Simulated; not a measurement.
# Ag2GdLu, a composed functional: a self-consistent calculation at fixed positions

Program: an electronic-structure code (development build), plane waves with its own PAW datasets. The cell is a known structure type with other elements put in, then strained and with its atoms displaced. It was generated, and needn't be a real material.

## Input

Lengths are in Å, energies in eV and positions fractional. Keys for the starting density, mixing and convergence are left out.

```yaml
crystal:
  lattice:
    - [-0.028693, 3.426432, 3.466391]
    - [3.37259, -0.006662, 3.44436]
    - [3.38779, 3.4196, -0.021861]
  atoms:
    - { symbol: Ag, position: [0.265642, 0.263052, 0.219944] }
    - { symbol: Ag, position: [0.734268, 0.750795, 0.749654] }
    - { symbol: Gd, position: [0.010011, 0.02784, 0.000941] }
    - { symbol: Lu, position: [0.495587, 0.490589, 0.550715] }
kpoints:
  mp_grid: { grid: [5, 5, 5], shift: [0.0, 0.5, 0.5] }
magnetization:
  spin_polarized: false
scf:
  occupations: { method: fermi_dirac, width: 0.1092 }
  lower_state_search: standard
hamiltonian:
  pseudopotentials: { kind: paw }
  xc: { exchange: r2scan, correlation: pbesol }
basis:
  ecutwfc: 500
```

## Result

- Free energy: -39330.0837 eV per cell, -9832.5209 eV per atom (its zero depends on the PAW datasets)
- Energy extrapolated to zero smearing: -39329.9929 eV per cell
- Valence electrons: 81
- k-points at the start of the run: 63
- Spin: not polarised

Electrons near each atom are the smooth valence density's integral over a sphere (radii in Å: Ag 1.40, Gd 1.40, Lu 1.40). The spheres may overlap, only waves up to 11 Å⁻¹ are summed, and the values aren't ionic charges.

| Atom | Electrons |
|---|---|
| Ag 1 | 18.36 |
| Ag 2 | 18.35 |
| Gd 3 | 16.05 |
| Lu 4 | 23.00 |

Long-wave Fourier components of the smooth valence density, as its integral over the cell times exp(-iG·r), in electrons:

| h k l | d, Å | Re | Im |
|---|---|---|---|
| 1 0 0 | 3.981 | -9.78 | -1.36 |
| 0 0 1 | 3.971 | -3.05 | 6.37 |
| 0 1 0 | 3.947 | -8.12 | -3.34 |
| 1 1 1 | 3.937 | -5.36 | 1.49 |
| 1 1 0 | 3.466 | 2.39 | 0.01 |
| 1 0 1 | 3.426 | 1.81 | -8.77 |
| 0 1 1 | 3.394 | 1.74 | -8.26 |
| 1 0 -1 | 2.441 | 43.3 | 2.60 |
| 2 1 1 | 2.437 | 43.6 | -4.52 |
| 0 1 -1 | 2.437 | 43.0 | 1.16 |
| 1 -1 0 | 2.416 | 44.1 | 1.40 |
| 1 2 1 | 2.410 | 43.1 | -5.82 |
| 1 1 2 | 2.407 | 41.3 | -6.76 |
| 2 1 0 | 2.092 | -2.14 | -3.80 |

This state isn't known to be the ground state.
